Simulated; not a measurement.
# NiSc3C4, PBE: a self-consistent calculation at fixed positions

Program: an electronic-structure code (development build), plane waves with its own PAW datasets. The cell is disordered. It was generated, and needn't be a real material.

## Input

Lengths are in Å, energies in eV and positions fractional. Keys for the starting density, mixing and convergence are left out.

```yaml
crystal:
  lattice:
    - [4.587893, -0.296133, -0.43106]
    - [-0.377641, 4.836444, 0.085941]
    - [-0.658517, -0.394164, 4.336675]
  atoms:
    - { symbol: Ni, position: [0.87462, 0.931352, 0.220107] }
    - { symbol: Sc, position: [0.679292, 0.416827, 0.186972] }
    - { symbol: Sc, position: [0.551373, 0.077198, 0.64023] }
    - { symbol: Sc, position: [0.272969, 0.544591, 0.525995] }
    - { symbol: C, position: [0.273637, 0.075857, 0.143953] }
    - { symbol: C, position: [0.039266, 0.487183, 0.9178] }
    - { symbol: C, position: [0.031615, 0.155019, 0.627605] }
    - { symbol: C, position: [0.0073, 0.876701, 0.829779] }
kpoints:
  mp_grid: { grid: [4, 4, 4], shift: [0.0, 0.0, 0.5] }
magnetization:
  spin_polarized: false
scf:
  occupations: { method: fermi_dirac }
  lower_state_search: "off"
hamiltonian:
  pseudopotentials: { kind: paw }
  xc: pbe
basis:
  ecutwfc: 420
```

## Result

- Free energy: -13243.0579 eV per cell, -1655.3822 eV per atom (its zero depends on the PAW datasets)
- Energy extrapolated to zero smearing: -13242.9779 eV per cell
- Valence electrons: 67
- k-points at the start of the run: 32
- Spin: not polarised

Electrons near each atom are the smooth valence density's integral over a sphere (radii in Å: Ni 1.38, Sc 1.40, C 1.06). The spheres may overlap, only waves up to 11 Å⁻¹ are summed, and the values aren't ionic charges.

| Atom | Electrons |
|---|---|
| Ni 1 | 18.23 |
| Sc 2 | 9.98 |
| Sc 3 | 10.05 |
| Sc 4 | 9.96 |
| C 5 | 3.66 |
| C 6 | 3.50 |
| C 7 | 3.87 |
| C 8 | 3.78 |

Long-wave Fourier components of the smooth valence density, as its integral over the cell times exp(-iG·r), in electrons:

| h k l | d, Å | Re | Im |
|---|---|---|---|
| 0 1 0 | 4.779 | 10.2 | -1.51 |
| 1 0 0 | 4.429 | 7.10 | 8.41 |
| 0 0 1 | 4.261 | -3.27 | -11.2 |
| 1 -1 0 | 3.547 | 7.00 | 2.13 |
| 1 0 -1 | 3.537 | -6.67 | 15.0 |
| 0 1 -1 | 3.346 | -2.32 | 5.55 |
| 0 1 1 | 3.037 | 5.61 | -2.78 |
| 1 1 0 | 3.015 | 6.87 | 17.7 |
| 1 -1 -1 | 2.911 | 8.06 | 6.34 |
| 1 1 -1 | 2.779 | -2.80 | 3.97 |
| 1 0 1 | 2.751 | 18.7 | 0.40 |
| 1 -1 1 | 2.573 | 2.08 | -22.9 |
| 0 2 0 | 2.390 | 19.5 | 5.54 |
| 1 -2 0 | 2.262 | 14.5 | -5.74 |

This state isn't known to be the ground state.
